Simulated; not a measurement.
# Sb2Rb2Mn2, HSE06: a self-consistent calculation at fixed positions

Program: an electronic-structure code (development build), plane waves with its own PAW datasets. The cell matches entry 1538916 of the Crystallography Open Database, at 0.993 times its volume per atom.

## Input

Lengths are in Å, energies in eV and positions fractional. Keys for the starting density, mixing and convergence are left out.

```yaml
crystal:
  lattice:
    - [4.721868, 0.0, 0.0]
    - [0.0, 4.721868, 0.0]
    - [0.0, 0.0, 8.44467]
  atoms:
    - { symbol: Sb, position: [0.0, 0.5, 0.178] }
    - { symbol: Sb, position: [0.5, 0.0, 0.822] }
    - { symbol: Rb, position: [0.0, 0.5, 0.646] }
    - { symbol: Rb, position: [0.5, 0.0, 0.354] }
    - { symbol: Mn, position: [0.0, 0.0, 0.0] }
    - { symbol: Mn, position: [0.5, 0.5, 0.0] }
kpoints:
  mp_grid: { grid: [3, 3, 1], shift: [0, 0, 0] }
magnetization:
  spin_polarized: false
scf:
  occupations: { method: fermi_dirac }
hamiltonian:
  pseudopotentials: { kind: paw }
  xc: hse06
basis:
  ecutwfc: 420
```

## Result

The hybrid ran on the mesh above. Its free energy and density were then corrected to a 4×4×2 mesh, by adding the change that a PBE run showed between the two meshes.

- Free energy: -27307.2928 eV per cell, -4551.2155 eV per atom (its zero depends on the PAW datasets)
- Valence electrons: 78
- k-points at the start of the run: 3
- Spin: not polarised

Electrons near each atom are the smooth valence density's integral over a sphere (radii in Å: Sb 1.40, Rb 1.40, Mn 1.40). The spheres may overlap, only waves up to 11 Å⁻¹ are summed, and the values aren't ionic charges.

| Atom | Electrons |
|---|---|
| Sb 1 | 13.16 |
| Sb 2 | 13.16 |
| Rb 3 | 7.48 |
| Rb 4 | 7.48 |
| Mn 5 | 14.04 |
| Mn 6 | 14.04 |

Long-wave Fourier components of the smooth valence density, as its integral over the cell times exp(-iG·r), in electrons:

| h k l | d, Å | Re | Im |
|---|---|---|---|
| 0 0 1 | 8.445 | 31.0 | 0.00 |
| 0 0 2 | 4.222 | 7.32 | 0.00 |
| 0 1 1 | 4.121 | 0.00 | 11.0 |
| 0 1 -1 | 4.121 | 0.00 | -11.0 |
| 1 0 1 | 4.121 | 0.00 | -11.0 |
| 1 0 -1 | 4.121 | 0.00 | 11.0 |
| 1 1 0 | 3.339 | -6.95 | 0.00 |
| 1 -1 0 | 3.339 | -6.95 | 0.00 |
| 0 1 2 | 3.147 | 0.00 | 22.9 |
| 0 1 -2 | 3.147 | 0.00 | -22.9 |
| 1 0 2 | 3.147 | 0.00 | -22.9 |
| 1 0 -2 | 3.147 | 0.00 | 22.9 |
| 1 1 1 | 3.105 | 18.6 | 0.00 |
| 1 1 -1 | 3.105 | 18.6 | 0.00 |

This state isn't known to be the ground state.
